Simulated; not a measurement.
# Sr2N4C2P, PBE: a self-consistent calculation at fixed positions

Program: an electronic-structure code (development build), plane waves with its own PAW datasets. The cell is a crystal's, with a point defect. It was generated, and needn't be a real material.

## Input

Lengths are in Å, energies in eV and positions fractional. Keys for the starting density, mixing and convergence are left out.

```yaml
crystal:
  lattice:
    - [6.244883, 3.603311, -0.019433]
    - [-2.081189, 3.602552, -0.012228]
    - [-2.08595, 1.180296, 5.240509]
  atoms:
    - { symbol: Sr, position: [0.248797, 0.251899, 0.49989] }
    - { symbol: Sr, position: [0.748895, 0.743888, 0.500466] }
    - { symbol: "N", position: [0.044622, 0.876641, 0.247427] }
    - { symbol: "N", position: [0.544373, 0.378647, 0.247469] }
    - { symbol: "N", position: [0.45659, 0.625149, 0.752702] }
    - { symbol: "N", position: [0.95552, 0.128624, 0.754051] }
    - { symbol: C, position: [0.998281, 0.001856, 0.994054] }
    - { symbol: C, position: [0.501132, 0.495589, 0.996293] }
    - { symbol: P, position: [0.603314, 0.07, 0.934148] }
kpoints:
  mp_grid: { grid: [3, 5, 4], shift: [0.5, 0.5, 0.5] }
magnetization:
  spin_polarized: false
scf:
  occupations: { method: fermi_dirac }
  lower_state_search: "off"
hamiltonian:
  pseudopotentials: { kind: paw }
  xc: pbe
basis:
  ecutwfc: 420
```

## Result

- Free energy: -9883.4706 eV per cell, -1098.1634 eV per atom (its zero depends on the PAW datasets)
- Energy extrapolated to zero smearing: -9883.4123 eV per cell
- Valence electrons: 53
- k-points at the start of the run: 30
- Spin: not polarised

Electrons near each atom are the smooth valence density's integral over a sphere (radii in Å: Sr 1.40, N 1.02, C 1.06, P 1.39). The spheres may overlap, only waves up to 11 Å⁻¹ are summed, and the values aren't ionic charges.

| Atom | Electrons |
|---|---|
| Sr 1 | 8.01 |
| Sr 2 | 8.02 |
| N 3 | 5.08 |
| N 4 | 5.07 |
| N 5 | 5.16 |
| N 6 | 5.22 |
| C 7 | 4.82 |
| C 8 | 4.92 |
| P 9 | 4.38 |

Long-wave Fourier components of the smooth valence density, as its integral over the cell times exp(-iG·r), in electrons:

| h k l | d, Å | Re | Im |
|---|---|---|---|
| 1 0 0 | 7.019 | -3.23 | 2.64 |
| 0 0 1 | 5.243 | -4.71 | 1.57 |
| 1 0 -1 | 4.753 | -1.49 | 2.90 |
| 0 1 0 | 3.875 | 2.34 | -1.39 |
| 0 1 1 | 3.859 | 3.40 | -0.14 |
| 1 0 1 | 3.805 | -2.61 | 0.65 |
| 1 1 0 | 3.518 | 6.35 | 1.77 |
| 1 -1 -1 | 3.511 | 5.53 | 1.54 |
| 2 0 0 | 3.510 | 7.73 | -2.43 |
| 2 0 -1 | 3.284 | 22.7 | -1.95 |
| 1 -1 0 | 3.280 | 19.9 | 0.40 |
| 1 1 1 | 3.266 | 20.5 | 1.49 |
| 2 1 0 | 2.715 | 0.03 | -1.35 |
| 2 -1 -1 | 2.715 | 0.29 | -1.21 |

This state isn't known to be the ground state.
